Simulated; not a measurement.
# MgZnAg2, a composed functional: a self-consistent calculation at fixed positions

Program: an electronic-structure code (development build), plane waves with its own PAW datasets. The cell is strained, with displaced atoms. It was generated, and needn't be a real material.

## Input

Lengths are in Å, energies in eV and positions fractional. Keys for the starting density, mixing and convergence are left out.

```yaml
crystal:
  lattice:
    - [-0.003391, 3.323228, 3.325309]
    - [3.32039, -5.0e-06, 3.321923]
    - [3.320017, 3.31947, 0.000368]
  atoms:
    - { symbol: Mg, position: [0.002256, 0.99001, 0.004453] }
    - { symbol: Zn, position: [0.500475, 0.499082, 0.494502] }
    - { symbol: Ag, position: [0.245608, 0.24564, 0.251193] }
    - { symbol: Ag, position: [0.738134, 0.75275, 0.761546] }
kpoints:
  mp_grid: { grid: [5, 5, 5], shift: [0.5, 0.0, 0.0] }
magnetization:
  spin_polarized: false
scf:
  occupations: { method: fermi_dirac }
  lower_state_search: "off"
hamiltonian:
  pseudopotentials: { kind: paw }
  xc:
    exchange: { pbe: { weight: 1.0, kappa: 0.667, mu: 0.1987 } }
    correlation: pbe
basis:
  ecutwfc: 420
```

## Result

- Free energy: -20372.1775 eV per cell, -5093.0444 eV per atom (its zero depends on the PAW datasets)
- Energy extrapolated to zero smearing: -20372.1555 eV per cell
- Valence electrons: 60
- k-points at the start of the run: 63
- Spin: not polarised

Electrons near each atom are the smooth valence density's integral over a sphere (radii in Å: Mg 1.40, Zn 1.40, Ag 1.40). The spheres may overlap, only waves up to 11 Å⁻¹ are summed, and the values aren't ionic charges.

| Atom | Electrons |
|---|---|
| Mg 1 | 8.90 |
| Zn 2 | 11.07 |
| Ag 3 | 17.99 |
| Ag 4 | 18.00 |

Long-wave Fourier components of the smooth valence density, as its integral over the cell times exp(-iG·r), in electrons:

| h k l | d, Å | Re | Im |
|---|---|---|---|
| 1 0 0 | 3.840 | -2.35 | -0.12 |
| 0 1 0 | 3.835 | -1.02 | 0.44 |
| 1 1 1 | 3.835 | -2.57 | -0.21 |
| 0 0 1 | 3.834 | -0.70 | -0.58 |
| 1 1 0 | 3.323 | -10.7 | -1.14 |
| 0 1 1 | 3.322 | -10.7 | 1.57 |
| 1 0 1 | 3.321 | -10.8 | -0.33 |
| 2 1 1 | 2.351 | 33.6 | 1.65 |
| 1 0 -1 | 2.350 | 33.6 | 1.65 |
| 1 -1 0 | 2.350 | 33.6 | 0.39 |
| 1 2 1 | 2.348 | 33.6 | 1.26 |
| 0 1 -1 | 2.348 | 33.6 | 1.27 |
| 1 1 2 | 2.347 | 33.6 | -0.01 |
| 2 1 0 | 2.005 | -0.23 | 0.25 |

This state isn't known to be the ground state.
